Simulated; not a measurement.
# V4Co4Si4, r2SCAN: a self-consistent calculation at fixed positions

Program: an electronic-structure code (development build), plane waves with its own PAW datasets. The cell is strained, with displaced atoms. It was generated, and needn't be a real material.

## Input

Lengths are in Å, energies in eV and positions fractional. Keys for the starting density, mixing and convergence are left out.

```yaml
crystal:
  lattice:
    - [5.911218, 0.086828, 0.113991]
    - [0.05245, 3.624747, -0.045007]
    - [0.131269, -0.085799, 6.97476]
  atoms:
    - { symbol: V, position: [0.033061, 0.291795, 0.826325] }
    - { symbol: V, position: [0.484675, 0.731274, 0.335773] }
    - { symbol: V, position: [0.505668, 0.196402, 0.694453] }
    - { symbol: V, position: [0.970226, 0.738595, 0.188845] }
    - { symbol: Co, position: [0.145519, 0.279659, 0.455888] }
    - { symbol: Co, position: [0.333326, 0.75137, 0.94046] }
    - { symbol: Co, position: [0.623789, 0.199009, 0.051047] }
    - { symbol: Co, position: [0.886734, 0.724368, 0.556611] }
    - { symbol: Si, position: [0.239529, 0.256235, 0.144723] }
    - { symbol: Si, position: [0.218672, 0.744887, 0.61514] }
    - { symbol: Si, position: [0.763841, 0.277455, 0.366925] }
    - { symbol: Si, position: [0.721673, 0.789495, 0.903077] }
kpoints:
  mp_grid: { grid: [3, 5, 3], shift: [0.0, 0.0, 0.0] }
magnetization:
  spin_polarized: false
scf:
  occupations: { method: tetrahedron }
  lower_state_search: "off"
hamiltonian:
  pseudopotentials: { kind: paw }
  xc: r2scan
basis:
  ecutwfc: 500
```

## Result

- Free energy: -34753.5852 eV per cell, -2896.1321 eV per atom (its zero depends on the PAW datasets)
- Valence electrons: 136
- k-points at the start of the run: 23
- Spin: not polarised

Electrons near each atom are the smooth valence density's integral over a sphere (radii in Å: V 1.40, Co 1.39, Si 1.40). The spheres may overlap, only waves up to 11 Å⁻¹ are summed, and the values aren't ionic charges.

| Atom | Electrons |
|---|---|
| V 1 | 12.25 |
| V 2 | 12.23 |
| V 3 | 12.18 |
| V 4 | 12.44 |
| Co 5 | 17.60 |
| Co 6 | 17.24 |
| Co 7 | 17.53 |
| Co 8 | 17.43 |
| Si 9 | 4.05 |
| Si 10 | 4.67 |
| Si 11 | 4.04 |
| Si 12 | 4.61 |

Long-wave Fourier components of the smooth valence density, as the integral over the cell of the density times exp(-iG·r), in electrons:

| h k l | d, Å | Re | Im |
|---|---|---|---|
| 0 0 1 | 6.969 | -0.50 | 1.54 |
| 1 0 0 | 5.906 | 2.56 | -5.67 |
| 1 0 1 | 4.594 | -15.3 | 1.43 |
| 1 0 -1 | 4.422 | -23.2 | 0.40 |
| 0 1 0 | 3.623 | -1.44 | 1.57 |
| 0 0 2 | 3.485 | 19.7 | 2.66 |
| 0 1 -1 | 3.248 | -3.32 | -2.79 |
| 0 1 1 | 3.181 | 17.4 | -0.28 |
| 1 1 0 | 3.130 | -11.6 | 8.06 |
| 1 0 2 | 3.053 | 24.2 | -5.33 |
| 1 -1 0 | 3.048 | -9.91 | 0.07 |
| 2 0 0 | 2.953 | 19.9 | -1.55 |
| 1 0 -2 | 2.952 | -20.9 | -0.22 |
| 1 1 -1 | 2.857 | 28.5 | 6.76 |

This state isn't known to be the ground state. Spin polarisation was switched off, and a magnetic state may lie much lower.
